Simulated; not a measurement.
# S2In4, r2SCAN: a self-consistent calculation at fixed positions

Program: an electronic-structure code (development build), plane waves with its own PAW datasets. The cell is a crystal's, with a point defect. It was generated, and needn't be a real material.

## Input

Lengths are in Å, energies in eV and positions fractional. Keys for the starting density, mixing and convergence are left out.

```yaml
crystal:
  lattice:
    - [-3.302341, 0.072474, 3.220217]
    - [3.35001, -0.030775, 3.267887]
    - [-0.103249, 6.521999, 0.041699]
  atoms:
    - { symbol: S, position: [0.999213, 0.9861, 0.997523] }
    - { symbol: In, position: [0.503531, 0.491288, 0.504847] }
    - { symbol: In, position: [0.013911, 0.481376, 0.252005] }
    - { symbol: In, position: [0.491307, 0.009226, 0.749236] }
    - { symbol: S, position: [0.986584, 0.494055, 0.74788] }
    - { symbol: In, position: [0.488615, 0.023576, 0.247567] }
kpoints:
  mp_grid: { grid: [4, 4, 3], shift: [0.5, 0.0, 0.0] }
magnetization:
  spin_polarized: false
scf:
  occupations: { method: fermi_dirac, width: 0.1499 }
  lower_state_search: "off"
hamiltonian:
  pseudopotentials: { kind: paw }
  xc: r2scan
basis:
  ecutwfc: 500
```

## Result

- Free energy: -24258.0445 eV per cell, -4043.0074 eV per atom (its zero depends on the PAW datasets)
- Energy extrapolated to zero smearing: -24257.9482 eV per cell
- Valence electrons: 64
- k-points at the start of the run: 24
- Spin: not polarised

Electrons near each atom are the smooth valence density's integral over a sphere (radii in Å: S 1.32, In 1.40). The spheres may overlap, only waves up to 11 Å⁻¹ are summed, and the values aren't ionic charges.

| Atom | Electrons |
|---|---|
| S 1 | 5.23 |
| In 2 | 11.61 |
| In 3 | 11.45 |
| In 4 | 11.42 |
| S 5 | 5.18 |
| In 6 | 11.48 |

Long-wave Fourier components of the smooth valence density, as its integral over the cell times exp(-iG·r), in electrons:

| h k l | d, Å | Re | Im |
|---|---|---|---|
| 0 0 1 | 6.519 | -6.40 | -5.78 |
| 0 1 0 | 4.678 | -0.15 | -3.57 |
| 1 0 0 | 4.609 | -11.5 | -1.52 |
| 0 1 -1 | 3.824 | 14.6 | -4.38 |
| 1 0 1 | 3.820 | 11.2 | -5.69 |
| 0 1 1 | 3.778 | 11.1 | 5.97 |
| 1 0 -1 | 3.709 | 13.4 | 5.27 |
| 1 -1 0 | 3.325 | -16.1 | -2.07 |
| 0 0 2 | 3.260 | -16.2 | -0.58 |
| 1 1 0 | 3.244 | -16.1 | 0.55 |
| 1 -1 1 | 3.000 | -3.92 | 5.20 |
| 1 -1 -1 | 2.925 | -5.58 | -4.47 |
| 1 1 1 | 2.919 | -4.14 | 5.05 |
| 1 1 -1 | 2.889 | -5.33 | -5.08 |

This state isn't known to be the ground state.
